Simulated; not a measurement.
# Fe2O4H4, r2SCAN +U: a self-consistent calculation at fixed positions

Program: an electronic-structure code (development build), plane waves with its own PAW datasets. The cell is a known structure type with other elements put in, at an estimated volume. It was generated, and needn't be a real material.

## Input

Lengths are in Å, energies in eV and positions fractional. Keys for the starting density, mixing and convergence are left out.

```yaml
crystal:
  lattice:
    - [3.21710143, 0.0, 4.69842207]
    - [-1.60855072, 2.78609477, 0.0]
    - [3.21710143, 0.0, -4.69842207]
  atoms:
    - { symbol: Fe, position: [0.0, 0.0, 0.0], spin: 4.0 }
    - { symbol: Fe, position: [0.5, 0.0, 0.5], spin: 4.0 }
    - { symbol: O, position: [0.27895, 0.6667, 0.05435] }
    - { symbol: O, position: [0.77895, 0.6667, 0.55435] }
    - { symbol: O, position: [0.22105, 0.3333, 0.44565] }
    - { symbol: O, position: [0.72105, 0.3333, 0.94565] }
    - { symbol: H, position: [0.38115, 0.6667, 0.95215] }
    - { symbol: H, position: [0.88115, 0.6667, 0.45215] }
    - { symbol: H, position: [0.11885, 0.3333, 0.54785] }
    - { symbol: H, position: [0.61885, 0.3333, 0.04785] }
kpoints:
  mp_grid: { grid: [4, 6, 4], shift: [0.0, 0.5, 0.0] }
magnetization:
  spin_polarized: true
scf:
  occupations: { method: gaussian, width: 0.011 }
hamiltonian:
  pseudopotentials: { kind: paw }
  xc: r2scan
  hubbard:
    projectors: all-electron-ortho-atomic
    sites: [{ species: Fe, l: d, u_eff: 5.68 }]
basis:
  ecutwfc: 500
```

## Result

- Free energy: -11309.0822 eV per cell, -1130.9082 eV per atom (its zero depends on the PAW datasets)
- Energy extrapolated to zero smearing: -11309.0822 eV per cell
- Valence electrons: 60
- k-points at the start of the run: 48 (the crystal's symmetry wasn't imposed)
- Spin: collinear
- Total spin moment of the cell: about 8.0 μB

Electrons near each atom are the smooth valence density's integral over a sphere (radii in Å: Fe 1.40, O 0.95, H 0.66). The spheres may overlap, only waves up to 11 Å⁻¹ are summed, and the values aren't ionic charges. The spin moments are the program's own, from other spheres that don't overlap.

| Atom | Electrons | Spin moment, μB |
|---|---|---|
| Fe 1 | 15.32 | 3.55 |
| Fe 2 | 15.32 | 3.55 |
| O 3 | 5.92 | 0.03 |
| O 4 | 5.92 | 0.03 |
| O 5 | 5.92 | 0.03 |
| O 6 | 5.92 | 0.03 |
| H 7 | 1.07 | 0.00 |
| H 8 | 1.07 | 0.00 |
| H 9 | 1.07 | 0.00 |
| H 10 | 1.07 | 0.00 |

Long-wave Fourier components of the smooth valence density, as its integral over the cell times exp(-iG·r), in electrons:

| h k l | d, Å | Re | Im |
|---|---|---|---|
| 1 0 -1 | 4.698 | 27.9 | 0.00 |
| 0 1 0 | 2.786 | 12.3 | 0.00 |
| 1 -1 1 | 2.786 | 12.2 | 0.00 |
| 1 0 1 | 2.786 | 12.3 | 0.00 |
| 1 1 -1 | 2.396 | 32.9 | 0.00 |
| 1 -1 -1 | 2.396 | 5.59 | 0.00 |
| 0 1 -2 | 2.396 | 5.60 | 0.00 |
| 2 -1 0 | 2.396 | 32.8 | 0.00 |
| 0 0 2 | 2.396 | 32.9 | 0.00 |
| 2 0 0 | 2.396 | 5.64 | 0.00 |
| 2 0 -2 | 2.349 | 5.71 | 0.00 |
| 1 1 -2 | 2.244 | 0.02 | 0.00 |
| 2 -1 -1 | 2.244 | -0.02 | 0.00 |
| 0 1 1 | 2.055 | 0.11 | 0.00 |

This state isn't known to be the ground state.
